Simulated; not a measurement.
# Ni4Sc2, PBE: a self-consistent calculation at fixed positions

Program: an electronic-structure code (development build), plane waves with its own PAW datasets. The cell is strained, with displaced atoms. It was generated, and needn't be a real material.

## Input

Lengths are in Å, energies in eV and positions fractional. Keys for the starting density, mixing and convergence are left out.

```yaml
crystal:
  lattice:
    - [-0.006184, 3.468122, 3.44804]
    - [3.443884, 0.008734, 3.433122]
    - [3.44754, 3.45686, 0.005078]
  atoms:
    - { symbol: Ni, position: [0.651613, 0.606227, 0.603026] }
    - { symbol: Ni, position: [0.099293, 0.684885, 0.621732] }
    - { symbol: Ni, position: [0.646693, 0.625158, 0.131577] }
    - { symbol: Ni, position: [0.637618, 0.119856, 0.638147] }
    - { symbol: Sc, position: [0.998902, 0.013491, 0.004075] }
    - { symbol: Sc, position: [0.256807, 0.216394, 0.278332] }
kpoints:
  mp_grid: { grid: [5, 5, 5], shift: [0.0, 0.0, 0.0] }
magnetization:
  spin_polarized: false
scf:
  occupations: { method: fermi_dirac }
  lower_state_search: "off"
hamiltonian:
  pseudopotentials: { kind: paw }
  xc: pbe
basis:
  ecutwfc: 420
```

## Result

- Free energy: -27633.1278 eV per cell, -4605.5213 eV per atom (its zero depends on the PAW datasets)
- Energy extrapolated to zero smearing: -27633.0516 eV per cell
- Valence electrons: 94
- k-points at the start of the run: 63
- Spin: not polarised

Electrons near each atom are the smooth valence density's integral over a sphere (radii in Å: Ni 1.38, Sc 1.40). The spheres may overlap, only waves up to 11 Å⁻¹ are summed, and the values aren't ionic charges.

| Atom | Electrons |
|---|---|
| Ni 1 | 17.96 |
| Ni 2 | 17.99 |
| Ni 3 | 17.98 |
| Ni 4 | 18.06 |
| Sc 5 | 9.65 |
| Sc 6 | 9.72 |

Long-wave Fourier components of the smooth valence density, as the integral over the cell of the density times exp(-iG·r), in electrons:

| h k l | d, Å | Re | Im |
|---|---|---|---|
| 1 0 0 | 3.994 | -8.12 | 19.6 |
| 1 1 1 | 3.985 | -19.7 | -7.80 |
| 0 0 1 | 3.977 | -16.3 | 12.3 |
| 0 1 0 | 3.971 | -8.29 | 15.5 |
| 1 0 1 | 3.458 | -2.67 | 1.15 |
| 0 1 1 | 3.449 | -0.08 | 0.34 |
| 1 1 0 | 3.438 | 1.16 | -1.94 |
| 2 1 1 | 2.445 | 9.49 | -5.66 |
| 1 -1 0 | 2.443 | 11.3 | -10.7 |
| 1 1 2 | 2.441 | 10.3 | -6.36 |
| 1 0 -1 | 2.438 | 9.86 | -3.27 |
| 1 2 1 | 2.431 | 8.28 | -9.92 |
| 0 1 -1 | 2.431 | 9.02 | -5.14 |
| 2 0 1 | 2.088 | 18.7 | 20.6 |

This state isn't known to be the ground state. Spin polarisation was switched off, and a magnetic state may lie much lower.
